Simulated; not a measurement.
# Ni2AlGd2, PBE: a self-consistent calculation at fixed positions

Program: an electronic-structure code (development build), plane waves with its own PAW datasets. The cell is a known structure type with other elements put in, then strained and with its atoms displaced. It was generated, and needn't be a real material.

## Input

Lengths are in Å, energies in eV and positions fractional. Keys for the starting density, mixing and convergence are left out.

```yaml
crystal:
  lattice:
    - [-2.251662, 2.819092, 4.335068]
    - [4.23004, -0.26196, 0.037596]
    - [1.900134, 2.533579, -4.319882]
  atoms:
    - { symbol: Ni, position: [0.772432, 0.530399, 0.740661] }
    - { symbol: Ni, position: [0.290245, 0.56181, 0.260114] }
    - { symbol: Al, position: [0.992501, 0.002557, 0.033788] }
    - { symbol: Gd, position: [0.304919, 0.843133, 0.700015] }
    - { symbol: Gd, position: [0.698082, 0.2139, 0.265353] }
kpoints:
  mp_grid: { grid: [4, 5, 4], shift: [0.0, 0.0, 0.5] }
magnetization:
  spin_polarized: false
scf:
  occupations: { method: fermi_dirac }
  lower_state_search: "off"
hamiltonian:
  pseudopotentials: { kind: paw }
  xc: pbe
basis:
  ecutwfc: 420
```

## Result

- Free energy: -30869.5128 eV per cell, -6173.9026 eV per atom (its zero depends on the PAW datasets)
- Energy extrapolated to zero smearing: -30868.6902 eV per cell
- Valence electrons: 75
- k-points at the start of the run: 40
- Spin: not polarised

Electrons near each atom are the smooth valence density's integral over a sphere (radii in Å: Ni 1.38, Al 1.40, Gd 1.40). The spheres may overlap, only waves up to 11 Å⁻¹ are summed, and the values aren't ionic charges.

| Atom | Electrons |
|---|---|
| Ni 1 | 17.61 |
| Ni 2 | 17.62 |
| Al 3 | 2.24 |
| Gd 4 | 15.91 |
| Gd 5 | 15.92 |

Long-wave Fourier components of the smooth valence density, as its integral over the cell times exp(-iG·r), in electrons:

| h k l | d, Å | Re | Im |
|---|---|---|---|
| 1 0 0 | 4.553 | -9.33 | 0.53 |
| 0 0 1 | 4.523 | -6.01 | -0.95 |
| 1 0 -1 | 4.346 | 9.13 | -2.92 |
| 0 1 0 | 3.812 | -17.8 | 6.80 |
| 1 -1 -1 | 3.757 | -25.3 | -2.31 |
| 1 -1 0 | 3.523 | -23.7 | -4.07 |
| 0 1 1 | 3.111 | -16.4 | 0.08 |
| 0 1 -1 | 2.751 | 14.6 | -4.16 |
| 2 -1 -1 | 2.723 | 16.2 | 1.11 |
| 1 0 1 | 2.660 | -5.95 | 6.85 |
| 2 0 -1 | 2.552 | 12.7 | -1.23 |
| 1 1 0 | 2.551 | 16.6 | -4.28 |
| 1 0 -2 | 2.537 | 10.4 | -2.38 |
| 1 -1 -2 | 2.509 | 20.8 | -0.34 |

This state isn't known to be the ground state.
